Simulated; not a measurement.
# Li4Zn2Sn2Se8, r2SCAN: a self-consistent calculation at fixed positions

Program: an electronic-structure code (development build), plane waves with its own PAW datasets. The cell is strained, with displaced atoms. It was generated, and needn't be a real material.

## Input

Lengths are in Å, energies in eV and positions fractional. Keys for the starting density, mixing and convergence are left out.

```yaml
crystal:
  lattice:
    - [6.815576, 0.145302, -0.003996]
    - [0.152812, 6.914579, -0.093925]
    - [-0.012377, -0.111358, 8.392869]
  atoms:
    - { symbol: Li, position: [0.391552, 0.175387, 0.386844] }
    - { symbol: Li, position: [0.90294, 0.856018, 0.881026] }
    - { symbol: Li, position: [0.367229, 0.656784, 0.109627] }
    - { symbol: Li, position: [0.881683, 0.307154, 0.604009] }
    - { symbol: Zn, position: [0.377056, 0.672267, 0.593644] }
    - { symbol: Zn, position: [0.847224, 0.317178, 0.123773] }
    - { symbol: Sn, position: [0.858504, 0.828827, 0.347549] }
    - { symbol: Sn, position: [0.378205, 0.183289, 0.871285] }
    - { symbol: Se, position: [0.469886, 0.829151, 0.350071] }
    - { symbol: Se, position: [0.010357, 0.174403, 0.889938] }
    - { symbol: Se, position: [0.477531, 0.31804, 0.612504] }
    - { symbol: Se, position: [0.010358, 0.659291, 0.133192] }
    - { symbol: Se, position: [0.513045, 0.842632, 0.841329] }
    - { symbol: Se, position: [0.024639, 0.151842, 0.356087] }
    - { symbol: Se, position: [0.000572, 0.666243, 0.605416] }
    - { symbol: Se, position: [0.535196, 0.31882, 0.101924] }
kpoints:
  mp_grid: { grid: [3, 3, 2], shift: [0.0, 0.5, 0.0] }
magnetization:
  spin_polarized: false
scf:
  occupations: { method: gaussian, width: 0.1036 }
  lower_state_search: "off"
hamiltonian:
  pseudopotentials: { kind: paw }
  xc: r2scan
basis:
  ecutwfc: 500
```

## Result

- Free energy: -63387.4545 eV per cell, -3961.7159 eV per atom (its zero depends on the PAW datasets)
- Energy extrapolated to zero smearing: -63387.4545 eV per cell
- Valence electrons: 192
- k-points at the start of the run: 10
- Spin: not polarised

Electrons near each atom are the smooth valence density's integral over a sphere (radii in Å: Li 1.40, Zn 1.40, Sn 1.40, Se 1.40). The spheres may overlap, only waves up to 11 Å⁻¹ are summed, and the values aren't ionic charges.

| Atom | Electrons |
|---|---|
| Li 1 | 3.00 |
| Li 2 | 2.75 |
| Li 3 | 2.79 |
| Li 4 | 2.63 |
| Zn 5 | 11.18 |
| Zn 6 | 11.49 |
| Sn 7 | 12.31 |
| Sn 8 | 12.39 |
| Se 9 | 15.10 |
| Se 10 | 15.17 |
| Se 11 | 15.18 |
| Se 12 | 15.22 |
| Se 13 | 15.09 |
| Se 14 | 15.11 |
| Se 15 | 15.04 |
| Se 16 | 15.38 |

Long-wave Fourier components of the smooth valence density, as the integral over the cell of the density times exp(-iG·r), in electrons:

| h k l | d, Å | Re | Im |
|---|---|---|---|
| 0 0 1 | 8.391 | 0.38 | -5.72 |
| 0 1 0 | 6.908 | 4.38 | -2.68 |
| 1 0 0 | 6.811 | -1.72 | -2.63 |
| 0 1 -1 | 5.405 | -3.41 | -26.2 |
| 1 0 -1 | 5.291 | -15.4 | 28.0 |
| 1 0 1 | 5.285 | 18.5 | -13.1 |
| 0 1 1 | 5.264 | 6.18 | -26.7 |
| 1 1 0 | 4.959 | -0.57 | 2.20 |
| 1 -1 0 | 4.748 | -1.93 | -3.75 |
| 1 1 -1 | 4.307 | -0.34 | 1.10 |
| 1 1 1 | 4.232 | -5.47 | -14.8 |
| 0 0 2 | 4.195 | -0.92 | -0.35 |
| 1 -1 1 | 4.164 | -8.91 | -3.91 |
| 1 -1 -1 | 4.101 | -6.26 | -9.87 |

This state isn't known to be the ground state.
